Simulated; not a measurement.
# Ba2PdO3, r2SCAN50: a self-consistent calculation at fixed positions

Program: an electronic-structure code (development build), plane waves with its own PAW datasets. The cell matches entry 1000071 of the Crystallography Open Database, at 1.016 times its volume per atom.

## Input

Lengths are in Å, energies in eV and positions fractional. Keys for the starting density, mixing and convergence are left out.

```yaml
crystal:
  lattice:
    - [0.0, 0.0, 3.856383]
    - [0.0, -4.101466, 0.0]
    - [6.70258, 2.050733, -1.928192]
  atoms:
    - { symbol: Ba, position: [0.3539, 0.3539, 0.7078], spin: 0.0 }
    - { symbol: Ba, position: [0.6461, 0.6461, 0.2922], spin: 0.0 }
    - { symbol: Pd, position: [0.0, 0.0, 0.0], spin: 1.0 }
    - { symbol: O, position: [0.0, 0.5, 0.0], spin: 0.0 }
    - { symbol: O, position: [0.1519, 0.1519, 0.3038], spin: 0.0 }
    - { symbol: O, position: [0.8481, 0.8481, 0.6962], spin: 0.0 }
kpoints:
  mp_grid: { grid: [3, 3, 2], shift: [0, 0, 0] }
magnetization:
  spin_polarized: true
scf:
  occupations: { method: fermi_dirac, width: 0.0228 }
hamiltonian:
  pseudopotentials: { kind: paw }
  xc: r2scan50
basis:
  ecutwfc: 500
```

## Result

The hybrid ran on the mesh above. Its free energy and density were then corrected to a 5×5×3 mesh, by adding the change that an r2SCAN run showed between the two meshes.

- Free energy: -20622.1302 eV per cell, -3437.0217 eV per atom (its zero depends on the PAW datasets)
- Valence electrons: 56
- k-points at the start of the run: 10
- Spin: collinear, with every site's spin moment under 0.01 μB

Electrons near each atom are the smooth valence density's integral over a sphere (radii in Å: Ba 1.40, Pd 1.40, O 0.95). The spheres may overlap, only waves up to 11 Å⁻¹ are summed, and the values aren't ionic charges.

| Atom | Electrons |
|---|---|
| Ba 1 | 7.37 |
| Ba 2 | 7.37 |
| Pd 3 | 17.53 |
| O 4 | 5.74 |
| O 5 | 5.69 |
| O 6 | 5.69 |

Long-wave Fourier components of the smooth valence density, as its integral over the cell times exp(-iG·r), in electrons:

| h k l | d, Å | Re | Im |
|---|---|---|---|
| 0 0 1 | 6.703 | 14.2 | 0.00 |
| 0 1 0 | 3.922 | 8.33 | 0.00 |
| 0 1 -1 | 3.922 | 8.32 | 0.00 |
| 1 0 0 | 3.706 | 18.5 | 0.00 |
| 1 0 -1 | 3.706 | 18.5 | 0.00 |
| 0 0 2 | 3.351 | 2.46 | 0.00 |
| 0 1 1 | 3.022 | 4.56 | 0.00 |
| 0 1 -2 | 3.022 | 4.56 | 0.00 |
| 1 0 1 | 2.920 | 13.0 | 0.00 |
| 1 0 -2 | 2.920 | 13.0 | 0.00 |
| 1 1 -1 | 2.809 | 21.4 | 0.00 |
| 1 -1 0 | 2.809 | 21.4 | 0.00 |
| 1 1 0 | 2.591 | 1.93 | 0.00 |
| 1 1 -2 | 2.591 | 1.93 | 0.00 |

This state isn't known to be the ground state.
